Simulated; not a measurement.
# Cu2P2, PBE +U: a self-consistent calculation at fixed positions

Program: an electronic-structure code (development build), plane waves with its own PAW datasets. The cell is a known structure type with other elements put in, at an estimated volume. It was generated, and needn't be a real material.

## Input

Lengths are in Å, energies in eV and positions fractional. Keys for the starting density, mixing and convergence are left out.

```yaml
crystal:
  lattice:
    - [4.9938737, 2.49693685, 2.49693685]
    - [2.49693685, 4.9938737, 2.49693685]
    - [2.49693685, 2.49693685, 4.9938737]
  atoms:
    - { symbol: Cu, position: [0.0, 0.0, 0.0], spin: 2.0 }
    - { symbol: Cu, position: [0.5, 0.5, 0.5], spin: 2.0 }
    - { symbol: P, position: [0.25, 0.25, 0.25] }
    - { symbol: P, position: [0.75, 0.75, 0.75] }
kpoints:
  mp_grid: { grid: [6, 6, 6], shift: [0.0, 0.0, 0.0] }
magnetization:
  spin_polarized: true
scf:
  occupations: { method: fermi_dirac }
hamiltonian:
  pseudopotentials: { kind: paw }
  xc: pbe
  hubbard:
    projectors: all-electron-ortho-atomic
    sites: [{ species: Cu, l: d, u_eff: 1.91 }]
basis:
  ecutwfc: 420
```

## Result

- Free energy: -14760.1434 eV per cell, -3690.0358 eV per atom (its zero depends on the PAW datasets)
- Energy extrapolated to zero smearing: -14760.1129 eV per cell
- Valence electrons: 48
- k-points at the start of the run: 32
- Spin: collinear, with every site's spin moment under 0.01 μB

Electrons near each atom are the smooth valence density's integral over a sphere (radii in Å: Cu 1.40, P 1.39). The spheres may overlap, only waves up to 11 Å⁻¹ are summed, and the values aren't ionic charges.

| Atom | Electrons |
|---|---|
| Cu 1 | 18.66 |
| Cu 2 | 18.66 |
| P 3 | 4.37 |
| P 4 | 4.37 |

Long-wave Fourier components of the smooth valence density, as its integral over the cell times exp(-iG·r), in electrons:

| h k l | d, Å | Re | Im |
|---|---|---|---|
| 1 1 0 | 2.883 | 25.4 | 0.00 |
| 0 1 1 | 2.883 | 25.4 | 0.00 |
| 1 0 1 | 2.883 | 25.4 | 0.00 |
| 2 2 2 | 2.883 | 25.4 | 0.00 |
| 2 1 1 | 2.497 | 28.4 | 0.00 |
| 1 2 1 | 2.497 | 28.4 | 0.00 |
| 1 1 2 | 2.497 | 28.4 | 0.00 |
| 1 0 -1 | 1.766 | 20.5 | 0.00 |
| 1 -1 0 | 1.766 | 20.5 | 0.00 |
| 3 2 3 | 1.766 | 20.5 | 0.00 |
| 3 3 2 | 1.766 | 20.5 | 0.00 |
| 0 1 -1 | 1.766 | 20.5 | 0.00 |
| 2 3 3 | 1.766 | 20.5 | 0.00 |
| 4 3 3 | 1.506 | 17.6 | 0.00 |

This state isn't known to be the ground state.
